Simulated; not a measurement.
# Ir4Al2Zr4, a composed functional: a self-consistent calculation at fixed positions

Program: an electronic-structure code (development build), plane waves with its own PAW datasets. The cell is a known structure type with other elements put in, at an estimated volume. It was generated, and needn't be a real material.

## Input

Lengths are in Å, energies in eV and positions fractional. Keys for the starting density, mixing and convergence are left out.

```yaml
crystal:
  lattice:
    - [0.0, 5.318337, 0.0]
    - [4.618927, -2.659168, 0.0]
    - [1.55022, 0.0, -6.969576]
  atoms:
    - { symbol: Ir, position: [0.25821, 0.2537, 0.99652] }
    - { symbol: Ir, position: [0.00451, 0.7463, 0.50348] }
    - { symbol: Ir, position: [0.74179, 0.7463, 0.00348] }
    - { symbol: Ir, position: [0.99549, 0.2537, 0.49652] }
    - { symbol: Al, position: [0.11899, 0.0, 0.75] }
    - { symbol: Al, position: [0.88101, 0.0, 0.25] }
    - { symbol: Zr, position: [0.48, 0.6998, 0.64933] }
    - { symbol: Zr, position: [0.7802, 0.3002, 0.85067] }
    - { symbol: Zr, position: [0.52, 0.3002, 0.35067] }
    - { symbol: Zr, position: [0.2198, 0.6998, 0.14933] }
kpoints:
  mp_grid: { grid: [4, 4, 3], shift: [0.0, 0.5, 0.0] }
magnetization:
  spin_polarized: false
scf:
  occupations: { method: fermi_dirac }
  lower_state_search: "off"
hamiltonian:
  pseudopotentials: { kind: paw }
  xc: { exchange: r2scan, correlation: pbesol }
basis:
  ecutwfc: 500
```

## Result

- Free energy: -65747.6935 eV per cell, -6574.7694 eV per atom (its zero depends on the PAW datasets)
- Energy extrapolated to zero smearing: -65747.5752 eV per cell
- Valence electrons: 122
- k-points at the start of the run: 16
- Spin: not polarised

Electrons near each atom are the smooth valence density's integral over a sphere (radii in Å: Ir 1.40, Al 1.40, Zr 1.40). The spheres may overlap, only waves up to 11 Å⁻¹ are summed, and the values aren't ionic charges.

| Atom | Electrons |
|---|---|
| Ir 1 | 16.48 |
| Ir 2 | 16.48 |
| Ir 3 | 16.48 |
| Ir 4 | 16.48 |
| Al 5 | 3.18 |
| Al 6 | 3.18 |
| Zr 7 | 10.03 |
| Zr 8 | 10.03 |
| Zr 9 | 10.03 |
| Zr 10 | 10.03 |

Long-wave Fourier components of the smooth valence density, as its integral over the cell times exp(-iG·r), in electrons:

| h k l | d, Å | Re | Im |
|---|---|---|---|
| 1 0 0 | 4.581 | 14.1 | 0.00 |
| 1 -1 0 | 4.581 | 14.1 | 0.00 |
| 0 1 0 | 4.509 | -8.65 | 0.00 |
| 1 0 1 | 4.038 | -24.1 | 0.00 |
| 1 -1 -1 | 4.038 | 24.1 | 0.00 |
| 1 0 -1 | 3.648 | -6.71 | 0.00 |
| 1 -1 1 | 3.648 | 6.71 | 0.00 |
| 0 0 2 | 3.485 | 35.6 | 0.00 |
| 0 1 2 | 3.102 | 24.1 | 0.00 |
| 1 0 2 | 2.934 | 9.28 | 0.00 |
| 1 -1 -2 | 2.934 | 9.28 | 0.00 |
| 2 -1 0 | 2.659 | -4.00 | 0.00 |
| 1 0 -2 | 2.637 | 28.2 | 0.00 |
| 1 -1 2 | 2.637 | 28.2 | 0.00 |

This state isn't known to be the ground state.
